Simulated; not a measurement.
# Zr4Re8, PBE: a self-consistent calculation at fixed positions

Program: an electronic-structure code (development build), plane waves with its own PAW datasets. The cell is strained, with displaced atoms. It was generated, and needn't be a real material.

## Input

Lengths are in Å, energies in eV and positions fractional. Keys for the starting density, mixing and convergence are left out.

```yaml
crystal:
  lattice:
    - [5.335339, -0.040164, 0.00894]
    - [-2.702452, 4.596469, -0.032325]
    - [0.014602, -0.052535, 8.721739]
  atoms:
    - { symbol: Zr, position: [0.337855, 0.670176, 0.058896] }
    - { symbol: Zr, position: [0.671545, 0.339225, 0.552989] }
    - { symbol: Zr, position: [0.341935, 0.666385, 0.44585] }
    - { symbol: Zr, position: [0.654149, 0.335718, 0.939472] }
    - { symbol: Re, position: [0.816116, 0.65936, 0.250336] }
    - { symbol: Re, position: [0.169033, 0.829991, 0.754492] }
    - { symbol: Re, position: [0.346535, 0.172725, 0.258042] }
    - { symbol: Re, position: [0.166594, 0.334268, 0.753143] }
    - { symbol: Re, position: [0.827598, 0.163199, 0.248777] }
    - { symbol: Re, position: [0.657012, 0.830078, 0.747165] }
    - { symbol: Re, position: [0.993968, 0.999018, 0.002482] }
    - { symbol: Re, position: [0.993497, 0.999993, 0.505359] }
kpoints:
  mp_grid: { grid: [4, 4, 2], shift: [0.5, 0.0, 0.0] }
magnetization:
  spin_polarized: false
scf:
  occupations: { method: fermi_dirac }
  lower_state_search: "off"
hamiltonian:
  pseudopotentials: { kind: paw }
  xc: pbe
basis:
  ecutwfc: 420
```

## Result

- Free energy: -103684.2666 eV per cell, -8640.3556 eV per atom (its zero depends on the PAW datasets)
- Energy extrapolated to zero smearing: -103684.0859 eV per cell
- Valence electrons: 168
- k-points at the start of the run: 16
- Spin: not polarised

Electrons near each atom are the smooth valence density's integral over a sphere (radii in Å: Zr 1.40, Re 1.40). The spheres may overlap, only waves up to 11 Å⁻¹ are summed, and the values aren't ionic charges.

| Atom | Electrons |
|---|---|
| Zr 1 | 9.99 |
| Zr 2 | 10.01 |
| Zr 3 | 10.01 |
| Zr 4 | 9.99 |
| Re 5 | 13.87 |
| Re 6 | 13.84 |
| Re 7 | 13.86 |
| Re 8 | 13.88 |
| Re 9 | 13.85 |
| Re 10 | 13.88 |
| Re 11 | 13.82 |
| Re 12 | 13.84 |

Long-wave Fourier components of the smooth valence density, as its integral over the cell times exp(-iG·r), in electrons:

| h k l | d, Å | Re | Im |
|---|---|---|---|
| 0 0 1 | 8.721 | -0.49 | 0.29 |
| 1 -1 0 | 4.639 | 17.6 | 1.21 |
| 1 0 0 | 4.579 | 13.1 | 1.86 |
| 0 1 0 | 4.576 | 15.7 | 0.30 |
| 0 0 2 | 4.361 | -19.2 | 0.80 |
| 1 -1 1 | 4.111 | -9.23 | -0.68 |
| 1 -1 -1 | 4.081 | 9.01 | 0.28 |
| 0 1 -1 | 4.072 | 9.70 | 0.26 |
| 1 0 -1 | 4.060 | -10.4 | -2.39 |
| 1 0 1 | 4.049 | 11.0 | 0.96 |
| 0 1 1 | 4.032 | -9.33 | 0.56 |
| 1 -1 2 | 3.192 | 2.64 | -0.02 |
| 0 1 -2 | 3.176 | -1.55 | 1.04 |
| 1 -1 -2 | 3.163 | -1.53 | 0.34 |

This state isn't known to be the ground state.
